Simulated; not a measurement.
# SeS5Ag4Sn2, a composed functional: a self-consistent calculation at fixed positions

Program: an electronic-structure code (development build), plane waves with its own PAW datasets. The cell is a crystal's, with a point defect. It was generated, and needn't be a real material.

## Input

Lengths are in Å, energies in eV and positions fractional. Keys for the starting density, mixing and convergence are left out.

```yaml
crystal:
  lattice:
    - [0.00028, 3.721803, 0.001205]
    - [11.181015, -1.860059, -0.001685]
    - [0.505493, -0.002276, -7.148567]
  atoms:
    - { symbol: Se, position: [0.122174, 0.163269, 0.977321] }
    - { symbol: S, position: [0.892898, 0.817541, 0.049596] }
    - { symbol: Ag, position: [0.516422, 0.011696, 0.761185] }
    - { symbol: Ag, position: [0.481309, 0.974596, 0.234098] }
    - { symbol: Ag, position: [0.270638, 0.687169, 0.833769] }
    - { symbol: Ag, position: [0.687095, 0.33359, 0.228682] }
    - { symbol: Sn, position: [0.23066, 0.28593, 0.687492] }
    - { symbol: Sn, position: [0.926321, 0.703227, 0.334588] }
    - { symbol: S, position: [0.076677, 0.177116, 0.462469] }
    - { symbol: S, position: [0.930479, 0.813097, 0.549572] }
    - { symbol: S, position: [0.703397, 0.426302, 0.730722] }
    - { symbol: S, position: [0.273169, 0.580149, 0.284955] }
kpoints:
  mp_grid: { grid: [5, 2, 3], shift: [0.5, 0.5, 0.0] }
magnetization:
  spin_polarized: false
scf:
  occupations: { method: methfessel_paxton, width: 0.0218 }
  lower_state_search: "off"
hamiltonian:
  pseudopotentials: { kind: paw }
  xc: { exchange: { b88: 0.9, slater: 0.1 }, correlation: pbe }
basis:
  ecutwfc: 420
```

## Result

- Free energy: -52361.2732 eV per cell, -4363.4394 eV per atom (its zero depends on the PAW datasets)
- Energy extrapolated to zero smearing: -52361.2732 eV per cell
- Valence electrons: 150
- k-points at the start of the run: 15
- Spin: not polarised

Electrons near each atom are the smooth valence density's integral over a sphere (radii in Å: Se 1.40, S 1.32, Ag 1.40, Sn 1.40). The spheres may overlap, only waves up to 11 Å⁻¹ are summed, and the values aren't ionic charges.

| Atom | Electrons |
|---|---|
| Se 1 | 15.00 |
| S 2 | 5.28 |
| Ag 3 | 17.74 |
| Ag 4 | 17.74 |
| Ag 5 | 17.77 |
| Ag 6 | 17.72 |
| Sn 7 | 12.74 |
| Sn 8 | 12.98 |
| S 9 | 5.44 |
| S 10 | 5.55 |
| S 11 | 5.37 |
| S 12 | 5.54 |

Long-wave Fourier components of the smooth valence density, as its integral over the cell times exp(-iG·r), in electrons:

| h k l | d, Å | Re | Im |
|---|---|---|---|
| 0 1 0 | 11.153 | 18.4 | -5.34 |
| 0 0 1 | 7.149 | 11.0 | -0.41 |
| 0 1 1 | 6.221 | 9.73 | 0.44 |
| 0 1 -1 | 5.834 | 6.65 | -7.22 |
| 0 2 0 | 5.577 | -18.3 | -5.50 |
| 0 2 1 | 4.556 | 14.9 | -12.5 |
| 0 2 -1 | 4.254 | -15.3 | -7.72 |
| 0 3 0 | 3.718 | 44.3 | -3.11 |
| 1 0 0 | 3.671 | -9.95 | -12.9 |
| 1 -1 0 | 3.671 | -20.7 | -8.23 |
| 0 0 2 | 3.574 | -45.2 | 10.8 |
| 0 1 2 | 3.476 | -21.0 | -5.46 |
| 0 3 1 | 3.398 | 5.55 | -6.82 |
| 0 1 -2 | 3.336 | 19.6 | 2.49 |

This state isn't known to be the ground state.
